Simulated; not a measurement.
# Cs2F6Co, PBE: a self-consistent calculation at fixed positions

Program: an electronic-structure code (development build), plane waves with its own PAW datasets. The cell is strained, with displaced atoms. It was generated, and needn't be a real material.

## Input

Lengths are in Å, energies in eV and positions fractional. Keys for the starting density, mixing and convergence are left out.

```yaml
crystal:
  lattice:
    - [0.05504, 4.50529, 4.556503]
    - [4.198646, 0.134904, 4.476638]
    - [4.407057, 4.633836, -0.073506]
  atoms:
    - { symbol: Cs, position: [0.231124, 0.260449, 0.220383] }
    - { symbol: Cs, position: [0.738341, 0.768283, 0.768714] }
    - { symbol: F, position: [0.807446, 0.194347, 0.198876] }
    - { symbol: F, position: [0.210972, 0.799364, 0.169973] }
    - { symbol: F, position: [0.20879, 0.789996, 0.817232] }
    - { symbol: F, position: [0.821319, 0.175513, 0.80503] }
    - { symbol: F, position: [0.210975, 0.18716, 0.796892] }
    - { symbol: F, position: [0.793098, 0.807669, 0.195439] }
    - { symbol: Co, position: [0.011867, 0.998584, 0.97975] }
kpoints:
  mp_grid: { grid: [4, 4, 4], shift: [0.0, 0.0, 0.0] }
magnetization:
  spin_polarized: false
scf:
  occupations: { method: fermi_dirac }
  lower_state_search: "off"
hamiltonian:
  pseudopotentials: { kind: paw }
  xc: pbe
basis:
  ecutwfc: 420
```

## Result

- Free energy: -21320.7139 eV per cell, -2368.9682 eV per atom (its zero depends on the PAW datasets)
- Energy extrapolated to zero smearing: -21320.5843 eV per cell
- Valence electrons: 77
- k-points at the start of the run: 36
- Spin: not polarised

Electrons near each atom are the smooth valence density's integral over a sphere (radii in Å: Cs 1.40, F 0.96, Co 1.39). The spheres may overlap, only waves up to 11 Å⁻¹ are summed, and the values aren't ionic charges.

| Atom | Electrons |
|---|---|
| Cs 1 | 6.70 |
| Cs 2 | 6.71 |
| F 3 | 6.70 |
| F 4 | 6.73 |
| F 5 | 6.85 |
| F 6 | 6.80 |
| F 7 | 6.72 |
| F 8 | 6.67 |
| Co 9 | 20.32 |

Long-wave Fourier components of the smooth valence density, as the integral over the cell of the density times exp(-iG·r), in electrons:

| h k l | d, Å | Re | Im |
|---|---|---|---|
| 0 0 1 | 5.287 | 30.8 | 2.10 |
| 1 1 1 | 5.169 | 26.0 | 0.89 |
| 1 0 0 | 5.080 | 26.6 | -1.71 |
| 0 1 0 | 4.957 | 28.4 | 0.76 |
| 1 1 0 | 4.551 | 18.7 | -1.34 |
| 1 0 1 | 4.496 | 20.1 | -1.53 |
| 0 1 1 | 4.268 | 19.1 | 4.92 |
| 2 1 1 | 3.203 | 12.5 | -0.20 |
| 0 1 -1 | 3.194 | 14.0 | -1.13 |
| 1 1 2 | 3.192 | 13.9 | 3.22 |
| 1 0 -1 | 3.169 | 11.8 | -3.77 |
| 1 2 1 | 3.060 | 12.2 | 1.70 |
| 1 -1 0 | 3.006 | 12.1 | 2.13 |
| 1 1 -1 | 2.766 | 11.0 | -2.34 |

This state isn't known to be the ground state. Spin polarisation was switched off, and a magnetic state may lie much lower.
